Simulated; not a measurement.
# Na2CdPbGe, a composed functional: a self-consistent calculation at fixed positions

Program: an electronic-structure code (development build), plane waves with its own PAW datasets. The cell is a crystal's, with a point defect. It was generated, and needn't be a real material.

## Input

Lengths are in Å, energies in eV and positions fractional. Keys for the starting density, mixing and convergence are left out.

```yaml
crystal:
  lattice:
    - [0.122988, 3.900495, 3.964901]
    - [4.12457, 0.026579, 4.061309]
    - [4.085889, 3.958223, 0.06526]
  atoms:
    - { symbol: Na, position: [0.508189, 0.516559, 0.496736] }
    - { symbol: Cd, position: [0.741302, 0.72107, 0.777213] }
    - { symbol: Pb, position: [0.023392, 0.96886, 0.016131] }
    - { symbol: Na, position: [0.256035, 0.205258, 0.265876] }
    - { symbol: Ge, position: [0.910057, 0.358731, 0.667646] }
kpoints:
  mp_grid: { grid: [3, 2, 3], shift: [0, 0, 0] }
magnetization:
  spin_polarized: false
scf:
  occupations: { method: fermi_dirac }
hamiltonian:
  pseudopotentials: { kind: paw }
  xc: { preset: r2scan0, exx: 0.091 }
basis:
  ecutwfc: 500
```

## Result

The hybrid ran on the mesh above. Its free energy and density were then corrected to a 4×4×4 mesh, by adding the change that an r2SCAN run showed between the two meshes.

- Free energy: -27462.8904 eV per cell, -5492.5781 eV per atom (its zero depends on the PAW datasets)
- Valence electrons: 66
- k-points at the start of the run: 10
- Spin: not polarised

Electrons near each atom are the smooth valence density's integral over a sphere (radii in Å: Na 1.40, Cd 1.40, Pb 1.40, Ge 1.40). The spheres may overlap, only waves up to 11 Å⁻¹ are summed, and the values aren't ionic charges.

| Atom | Electrons |
|---|---|
| Na 1 | 8.36 |
| Cd 2 | 19.04 |
| Pb 3 | 12.37 |
| Na 4 | 8.39 |
| Ge 5 | 13.96 |

Long-wave Fourier components of the smooth valence density, as its integral over the cell times exp(-iG·r), in electrons:

| h k l | d, Å | Re | Im |
|---|---|---|---|
| 1 1 1 | 4.675 | 13.9 | -3.99 |
| 0 1 0 | 4.634 | -5.71 | 2.78 |
| 0 0 1 | 4.577 | -1.00 | 17.8 |
| 1 0 0 | 4.489 | 11.4 | 14.0 |
| 0 1 1 | 4.041 | 5.09 | -2.97 |
| 1 1 0 | 3.978 | -6.88 | -17.2 |
| 1 0 1 | 3.915 | -16.2 | 5.35 |
| 1 2 1 | 2.894 | 29.5 | -3.80 |
| 1 1 2 | 2.842 | 25.2 | 2.77 |
| 0 1 -1 | 2.802 | 27.6 | 16.9 |
| 1 -1 0 | 2.782 | 22.8 | -2.71 |
| 1 0 -1 | 2.779 | 32.5 | -6.77 |
| 2 1 1 | 2.779 | 37.2 | 7.25 |
| 1 2 2 | 2.466 | 9.18 | 9.23 |

This state isn't known to be the ground state.
